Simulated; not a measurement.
# Ir4Ge4Ce2, a composed functional +U: a self-consistent calculation at fixed positions

Program: an electronic-structure code (development build), plane waves with its own PAW datasets. The cell matches entry 1527776 of the Crystallography Open Database, at 1.009 times its volume per atom.

## Input

Lengths are in Å, energies in eV and positions fractional. Keys for the starting density, mixing and convergence are left out.

```yaml
crystal:
  lattice:
    - [4.25316959, 0.0, 0.0]
    - [0.0, 4.25316959, 0.0]
    - [0.0, 0.0, 10.12133989]
  atoms:
    - { symbol: Ir, position: [0.0, 0.0, 0.0] }
    - { symbol: Ir, position: [0.5, 0.5, 0.0] }
    - { symbol: Ge, position: [0.0, 0.5, 0.86] }
    - { symbol: Ge, position: [0.5, 0.0, 0.14] }
    - { symbol: Ce, position: [0.0, 0.5, 0.26] }
    - { symbol: Ce, position: [0.5, 0.0, 0.74] }
    - { symbol: Ge, position: [0.0, 0.0, 0.5] }
    - { symbol: Ge, position: [0.5, 0.5, 0.5] }
    - { symbol: Ir, position: [0.0, 0.5, 0.63] }
    - { symbol: Ir, position: [0.5, 0.0, 0.37] }
kpoints:
  mp_grid: { grid: [4, 4, 2], shift: [0.5, 0.5, 0.0] }
magnetization:
  spin_polarized: false
scf:
  occupations: { method: methfessel_paxton, width: 0.1367 }
hamiltonian:
  pseudopotentials: { kind: paw }
  xc: { exchange: slater, correlation: lyp }
  hubbard:
    projectors: all-electron-ortho-atomic
    sites: [{ species: Ce, l: f, u_eff: 3.39 }]
basis:
  ecutwfc: 420
```

## Result

- Free energy: -75614.7083 eV per cell, -7561.4708 eV per atom (its zero depends on the PAW datasets)
- Energy extrapolated to zero smearing: -75614.7042 eV per cell
- Valence electrons: 148
- k-points at the start of the run: 16 (the crystal's symmetry wasn't imposed)
- Spin: not polarised

Electrons near each atom are the smooth valence density's integral over a sphere (radii in Å: Ir 1.40, Ge 1.40, Ce 1.40). The spheres may overlap, only waves up to 11 Å⁻¹ are summed, and the values aren't ionic charges.

| Atom | Electrons |
|---|---|
| Ir 1 | 16.00 |
| Ir 2 | 16.00 |
| Ge 3 | 13.53 |
| Ge 4 | 13.53 |
| Ce 5 | 9.23 |
| Ce 6 | 9.23 |
| Ge 7 | 13.41 |
| Ge 8 | 13.41 |
| Ir 9 | 16.34 |
| Ir 10 | 16.34 |

Eigenvalues of the Hubbard occupation matrices (for one spin):

- Ce 5 4f: 0.02 0.02 0.03 0.03 0.04 0.04 0.28
- Ce 6 4f: 0.02 0.02 0.03 0.03 0.04 0.04 0.28

Long-wave Fourier components of the smooth valence density, as the integral over the cell of the density times exp(-iG·r), in electrons:

| h k l | d, Å | Re | Im |
|---|---|---|---|
| 0 0 1 | 10.121 | -0.89 | 0.00 |
| 0 0 2 | 5.061 | 29.3 | 0.00 |
| 0 1 1 | 3.921 | 0.00 | -22.0 |
| 0 1 -1 | 3.921 | 0.00 | 22.0 |
| 1 0 1 | 3.921 | 0.00 | 22.0 |
| 1 0 -1 | 3.921 | 0.00 | -22.0 |
| 0 0 3 | 3.374 | 2.59 | 0.00 |
| 0 1 2 | 3.256 | 0.00 | 0.36 |
| 0 1 -2 | 3.256 | 0.00 | -0.36 |
| 1 0 2 | 3.256 | 0.00 | -0.36 |
| 1 0 -2 | 3.256 | 0.00 | 0.36 |
| 1 1 0 | 3.007 | -8.95 | 0.00 |
| 1 -1 0 | 3.007 | -8.95 | 0.00 |
| 1 1 1 | 2.883 | 1.71 | 0.00 |

This state isn't known to be the ground state. Spin polarisation was switched off, and a magnetic state may lie much lower.
